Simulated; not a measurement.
# S6SnTl2Rh, r2SCAN: a self-consistent calculation at fixed positions

Program: an electronic-structure code (development build), plane waves with its own PAW datasets. The cell is a known structure type with other elements put in, then strained and with its atoms displaced. It was generated, and needn't be a real material.

## Input

Lengths are in Å, energies in eV and positions fractional. Keys for the starting density, mixing and convergence are left out.

```yaml
crystal:
  lattice:
    - [-0.058366, 5.095764, 5.068944]
    - [4.797695, 0.14907, 4.861508]
    - [4.945717, 5.03635, 0.001048]
  atoms:
    - { symbol: S, position: [0.797227, 0.186943, 0.225097] }
    - { symbol: S, position: [0.213021, 0.775719, 0.264618] }
    - { symbol: S, position: [0.227643, 0.770996, 0.76135] }
    - { symbol: S, position: [0.72932, 0.244945, 0.812958] }
    - { symbol: S, position: [0.250561, 0.220981, 0.745268] }
    - { symbol: S, position: [0.81083, 0.738368, 0.238231] }
    - { symbol: Sn, position: [0.529882, 0.463118, 0.499598] }
    - { symbol: Tl, position: [0.272133, 0.233651, 0.243848] }
    - { symbol: Tl, position: [0.76071, 0.741453, 0.746717] }
    - { symbol: Rh, position: [0.012616, 0.992494, 0.995874] }
kpoints:
  mp_grid: { grid: [3, 3, 3], shift: [0.5, 0.5, 0.0] }
magnetization:
  spin_polarized: false
scf:
  occupations: { method: fermi_dirac, width: 0.014 }
  lower_state_search: "off"
hamiltonian:
  pseudopotentials: { kind: paw }
  xc: r2scan
basis:
  ecutwfc: 500
```

## Result

- Free energy: -40804.7298 eV per cell, -4080.4730 eV per atom (its zero depends on the PAW datasets)
- Energy extrapolated to zero smearing: -40804.7238 eV per cell
- Valence electrons: 93
- k-points at the start of the run: 14
- Spin: not polarised

Electrons near each atom are the smooth valence density's integral over a sphere (radii in Å: S 1.32, Sn 1.40, Tl 1.40, Rh 1.40). The spheres may overlap, only waves up to 11 Å⁻¹ are summed, and the values aren't ionic charges.

| Atom | Electrons |
|---|---|
| S 1 | 5.44 |
| S 2 | 5.17 |
| S 3 | 5.23 |
| S 4 | 5.23 |
| S 5 | 5.24 |
| S 6 | 5.23 |
| Sn 7 | 12.02 |
| Tl 8 | 11.09 |
| Tl 9 | 11.10 |
| Rh 10 | 16.92 |

Long-wave Fourier components of the smooth valence density, as its integral over the cell times exp(-iG·r), in electrons:

| h k l | d, Å | Re | Im |
|---|---|---|---|
| 1 0 0 | 5.841 | 6.87 | 0.62 |
| 0 0 1 | 5.751 | 6.01 | 0.12 |
| 1 1 1 | 5.748 | 7.82 | -0.62 |
| 0 1 0 | 5.524 | 7.74 | -1.54 |
| 1 0 1 | 4.987 | 13.6 | -2.29 |
| 1 1 0 | 4.958 | 14.0 | 2.60 |
| 0 1 1 | 4.897 | 13.8 | -1.10 |
| 2 1 1 | 3.593 | 31.2 | -2.88 |
| 1 0 -1 | 3.560 | 30.3 | -0.03 |
| 1 1 2 | 3.529 | 31.2 | 2.93 |
| 1 -1 0 | 3.461 | 29.7 | -10.4 |
| 0 1 -1 | 3.444 | 29.9 | 2.01 |
| 1 2 1 | 3.413 | 30.2 | 0.99 |
| 2 1 0 | 3.054 | 2.07 | 0.46 |

This state isn't known to be the ground state.
